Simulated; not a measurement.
# Hg6, a composed functional: a self-consistent calculation at fixed positions

Program: an electronic-structure code (development build), plane waves with its own PAW datasets. The cell matches entry 1527094 of the Crystallography Open Database, at 1.005 times its volume per atom.

## Input

Lengths are in Å, energies in eV and positions fractional. Keys for the starting density, mixing and convergence are left out.

```yaml
crystal:
  lattice:
    - [6.32644291, 0.0, 0.0]
    - [0.0, 6.87635063, 0.0]
    - [-2.83775421, 0.0, 6.2557963]
  atoms:
    - { symbol: Hg, position: [0.0, 0.0, 0.0] }
    - { symbol: Hg, position: [0.0, 0.5, 0.5] }
    - { symbol: Hg, position: [0.425, 0.36, 0.265] }
    - { symbol: Hg, position: [0.575, 0.86, 0.235] }
    - { symbol: Hg, position: [0.575, 0.64, 0.735] }
    - { symbol: Hg, position: [0.425, 0.14, 0.765] }
kpoints:
  mp_grid: { grid: [2, 2, 2], shift: [0, 0, 0] }
magnetization:
  spin_polarized: false
scf:
  occupations: { method: gaussian, width: 0.2605 }
hamiltonian:
  pseudopotentials: { kind: paw }
  xc:
    exchange: pbe
    correlation: pbe
    exx: [{ coeff: 0.392, omega: 0.735 }, { coeff: 0.105 }]
basis:
  ecutwfc: 420
```

## Result

The hybrid ran on the mesh above. Its free energy and density were then corrected to a 3×3×3 mesh, by adding the change that a PBE run showed between the two meshes.

- Free energy: -82902.2460 eV per cell, -13817.0410 eV per atom (its zero depends on the PAW datasets)
- Valence electrons: 120
- k-points at the start of the run: 8
- Spin: not polarised

Electrons near each atom are the smooth valence density's integral over a sphere (radii in Å: Hg 1.40). The spheres may overlap, only waves up to 11 Å⁻¹ are summed, and the values aren't ionic charges.

| Atom | Electrons |
|---|---|
| Hg 1 | 18.48 |
| Hg 2 | 18.48 |
| Hg 3 | 18.48 |
| Hg 4 | 18.48 |
| Hg 5 | 18.48 |
| Hg 6 | 18.48 |

Long-wave Fourier components of the smooth valence density, as its integral over the cell times exp(-iG·r), in electrons:

| h k l | d, Å | Re | Im |
|---|---|---|---|
| 1 0 0 | 5.761 | -27.2 | 0.00 |
| 0 1 1 | 4.627 | 36.3 | 0.00 |
| 0 1 -1 | 4.627 | 36.3 | 0.00 |
| 1 1 0 | 4.416 | -22.3 | 0.00 |
| 1 -1 0 | 4.416 | 22.3 | 0.00 |
| 1 1 -1 | 4.307 | 9.96 | 0.00 |
| 1 -1 -1 | 4.307 | 9.96 | 0.00 |
| 0 2 0 | 3.438 | 17.4 | 0.00 |
| 1 0 -2 | 3.400 | 71.2 | 0.00 |
| 1 1 1 | 3.166 | 38.5 | 0.00 |
| 1 -1 1 | 3.166 | 38.5 | 0.00 |
| 0 0 2 | 3.128 | -25.0 | 0.00 |
| 1 1 -2 | 3.048 | 24.0 | 0.00 |
| 1 -1 -2 | 3.048 | -24.0 | 0.00 |

This state isn't known to be the ground state.
